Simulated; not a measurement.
# SrSb2O6, a composed functional: a self-consistent calculation at fixed positions

Program: an electronic-structure code (development build), plane waves with its own PAW datasets. The cell is a known structure type with other elements put in, then strained and with its atoms displaced. It was generated, and needn't be a real material.

## Input

Lengths are in Å, energies in eV and positions fractional. Keys for the starting density, mixing and convergence are left out.

```yaml
crystal:
  lattice:
    - [5.290242, 0.023517, -0.003162]
    - [-2.624755, 4.456183, -0.022016]
    - [-0.00303, -0.026112, 5.099645]
  atoms:
    - { symbol: Sr, position: [0.985769, 0.01567, 0.987503] }
    - { symbol: Sb, position: [0.323062, 0.645498, 0.501527] }
    - { symbol: Sb, position: [0.677207, 0.345907, 0.526487] }
    - { symbol: O, position: [0.375822, 0.994297, 0.284012] }
    - { symbol: O, position: [0.982656, 0.362861, 0.272161] }
    - { symbol: O, position: [0.598505, 0.620258, 0.301395] }
    - { symbol: O, position: [0.004012, 0.649155, 0.718435] }
    - { symbol: O, position: [0.627678, 0.002816, 0.702782] }
    - { symbol: O, position: [0.379446, 0.365213, 0.729838] }
kpoints:
  mp_grid: { grid: [4, 4, 4], shift: [0.0, 0.5, 0.0] }
magnetization:
  spin_polarized: false
scf:
  occupations: { method: fermi_dirac }
  lower_state_search: "off"
hamiltonian:
  pseudopotentials: { kind: paw }
  xc: { exchange: slater, correlation: pbe }
basis:
  ecutwfc: 420
```

## Result

- Free energy: -19243.5196 eV per cell, -2138.1688 eV per atom (its zero depends on the PAW datasets)
- Energy extrapolated to zero smearing: -19243.5196 eV per cell
- Valence electrons: 76
- k-points at the start of the run: 32
- Spin: not polarised

Electrons near each atom are the smooth valence density's integral over a sphere (radii in Å: Sr 1.40, Sb 1.40, O 0.95). The spheres may overlap, only waves up to 11 Å⁻¹ are summed, and the values aren't ionic charges.

| Atom | Electrons |
|---|---|
| Sr 1 | 8.19 |
| Sb 2 | 14.20 |
| Sb 3 | 14.21 |
| O 4 | 5.63 |
| O 5 | 5.68 |
| O 6 | 5.77 |
| O 7 | 5.73 |
| O 8 | 5.78 |
| O 9 | 5.74 |

Long-wave Fourier components of the smooth valence density, as its integral over the cell times exp(-iG·r), in electrons:

| h k l | d, Å | Re | Im |
|---|---|---|---|
| 0 0 1 | 5.099 | -23.3 | 2.60 |
| 1 0 0 | 4.570 | -8.35 | 0.55 |
| 1 -1 0 | 4.534 | -8.06 | 1.37 |
| 0 1 0 | 4.468 | -9.71 | -1.00 |
| 1 0 -1 | 3.414 | 16.9 | -0.29 |
| 1 -1 1 | 3.396 | 17.4 | 1.11 |
| 1 0 1 | 3.393 | 13.9 | -0.17 |
| 1 -1 -1 | 3.381 | 11.8 | -0.17 |
| 0 1 -1 | 3.378 | 15.6 | -1.03 |
| 0 1 1 | 3.343 | 17.1 | -1.33 |
| 2 -1 0 | 2.645 | 6.89 | -0.77 |
| 1 1 0 | 2.605 | 9.72 | 0.48 |
| 1 -2 0 | 2.585 | 6.80 | 0.42 |
| 0 0 2 | 2.550 | -2.52 | -1.66 |

This state isn't known to be the ground state.
